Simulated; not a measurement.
# F2La2S2, a composed functional: a self-consistent calculation at fixed positions

Program: an electronic-structure code (development build), plane waves with its own PAW datasets. The cell is strained, with displaced atoms. It was generated, and needn't be a real material.

## Input

Lengths are in Å, energies in eV and positions fractional. Keys for the starting density, mixing and convergence are left out.

```yaml
crystal:
  lattice:
    - [4.129846, -0.002374, -0.002862]
    - [-0.002374, 4.080048, 0.043948]
    - [-0.004937, 0.075821, 6.993695]
  atoms:
    - { symbol: F, position: [0.77516, 0.205804, 0.997011] }
    - { symbol: F, position: [0.228915, 0.751863, 0.021151] }
    - { symbol: La, position: [0.247477, 0.280517, 0.232159] }
    - { symbol: La, position: [0.71713, 0.735424, 0.794997] }
    - { symbol: S, position: [0.263267, 0.280684, 0.623941] }
    - { symbol: S, position: [0.73847, 0.790317, 0.34338] }
kpoints:
  mp_grid: { grid: [4, 5, 3], shift: [0.5, 0.5, 0.5] }
magnetization:
  spin_polarized: false
scf:
  occupations: { method: fermi_dirac }
  lower_state_search: "off"
hamiltonian:
  pseudopotentials: { kind: paw }
  xc:
    exchange: { pbe: { weight: 1.0, kappa: 0.911, mu: 0.1775 } }
    correlation: lda
basis:
  ecutwfc: 420
```

## Result

- Free energy: -16010.2283 eV per cell, -2668.3714 eV per atom (its zero depends on the PAW datasets)
- Energy extrapolated to zero smearing: -16010.2283 eV per cell
- Valence electrons: 48
- k-points at the start of the run: 30
- Spin: not polarised

Electrons near each atom are the smooth valence density's integral over a sphere (radii in Å: F 0.96, La 1.40, S 1.32). The spheres may overlap, only waves up to 11 Å⁻¹ are summed, and the values aren't ionic charges.

| Atom | Electrons |
|---|---|
| F 1 | 6.75 |
| F 2 | 6.75 |
| La 3 | 8.18 |
| La 4 | 8.10 |
| S 5 | 5.42 |
| S 6 | 5.43 |

Long-wave Fourier components of the smooth valence density, as its integral over the cell times exp(-iG·r), in electrons:

| h k l | d, Å | Re | Im |
|---|---|---|---|
| 0 0 1 | 6.992 | 10.0 | -1.80 |
| 1 0 0 | 4.130 | 0.00 | -0.16 |
| 0 1 0 | 4.079 | 0.31 | 0.25 |
| 1 0 -1 | 3.558 | 7.25 | 2.58 |
| 0 1 1 | 3.557 | -2.31 | 0.92 |
| 1 0 1 | 3.554 | -3.65 | 0.22 |
| 0 0 2 | 3.496 | 1.02 | -0.03 |
| 0 1 -1 | 3.491 | 5.13 | 2.23 |
| 1 -1 0 | 2.904 | 2.27 | 3.86 |
| 1 1 0 | 2.901 | -1.65 | 2.03 |
| 1 -1 -1 | 2.697 | -11.8 | 0.79 |
| 1 1 1 | 2.693 | 13.2 | 0.35 |
| 0 1 2 | 2.683 | -2.86 | 0.54 |
| 1 0 -2 | 2.670 | 10.2 | 0.26 |

This state isn't known to be the ground state.
